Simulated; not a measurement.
# TmRh2Ge2, PBE: a self-consistent calculation at fixed positions

Program: an electronic-structure code (development build), plane waves with its own PAW datasets. The cell is strained, with displaced atoms. It was generated, and needn't be a real material.

## Input

Lengths are in Å, energies in eV and positions fractional. Keys for the starting density, mixing and convergence are left out.

```yaml
crystal:
  lattice:
    - [-0.006622, 3.994456, -0.026528]
    - [3.962649, -0.006622, 0.023489]
    - [1.948735, 2.026984, -5.058673]
  atoms:
    - { symbol: Tm, position: [0.029867, 0.991218, 0.006509] }
    - { symbol: Rh, position: [0.770255, 0.217747, 0.478326] }
    - { symbol: Rh, position: [0.27293, 0.759184, 0.484442] }
    - { symbol: Ge, position: [0.390362, 0.381097, 0.238297] }
    - { symbol: Ge, position: [0.645834, 0.624665, 0.734523] }
kpoints:
  mp_grid: { grid: [5, 5, 4], shift: [0.0, 0.5, 0.0] }
magnetization:
  spin_polarized: false
scf:
  occupations: { method: fermi_dirac }
  lower_state_search: "off"
hamiltonian:
  pseudopotentials: { kind: paw }
  xc: pbe
basis:
  ecutwfc: 420
```

## Result

- Free energy: -34310.4478 eV per cell, -6862.0896 eV per atom (its zero depends on the PAW datasets)
- Energy extrapolated to zero smearing: -34310.2574 eV per cell
- Valence electrons: 85
- k-points at the start of the run: 51
- Spin: not polarised

Electrons near each atom are the smooth valence density's integral over a sphere (radii in Å: Tm 1.40, Rh 1.40, Ge 1.40). The spheres may overlap, only waves up to 11 Å⁻¹ are summed, and the values aren't ionic charges.

| Atom | Electrons |
|---|---|
| Tm 1 | 20.93 |
| Rh 2 | 16.77 |
| Rh 3 | 16.75 |
| Ge 4 | 13.74 |
| Ge 5 | 13.66 |

Long-wave Fourier components of the smooth valence density, as its integral over the cell times exp(-iG·r), in electrons:

| h k l | d, Å | Re | Im |
|---|---|---|---|
| 0 0 1 | 5.057 | -9.11 | -4.18 |
| 1 0 1 | 3.732 | 2.50 | -3.59 |
| 0 1 0 | 3.704 | 5.25 | 1.48 |
| 1 0 0 | 3.698 | 2.19 | -1.57 |
| 0 1 1 | 3.675 | -0.79 | -1.44 |
| 1 -1 0 | 2.818 | 13.6 | -1.25 |
| 1 1 1 | 2.808 | 13.5 | -4.58 |
| 1 0 2 | 2.593 | 25.6 | -3.20 |
| 0 1 -1 | 2.583 | 24.5 | 0.19 |
| 1 0 -1 | 2.560 | 26.4 | -4.56 |
| 0 1 2 | 2.553 | 29.9 | 2.52 |
| 0 0 2 | 2.528 | 14.4 | 0.07 |
| 1 -1 1 | 2.480 | 31.4 | -5.52 |
| 1 1 2 | 2.456 | 30.1 | 0.00 |

This state isn't known to be the ground state.
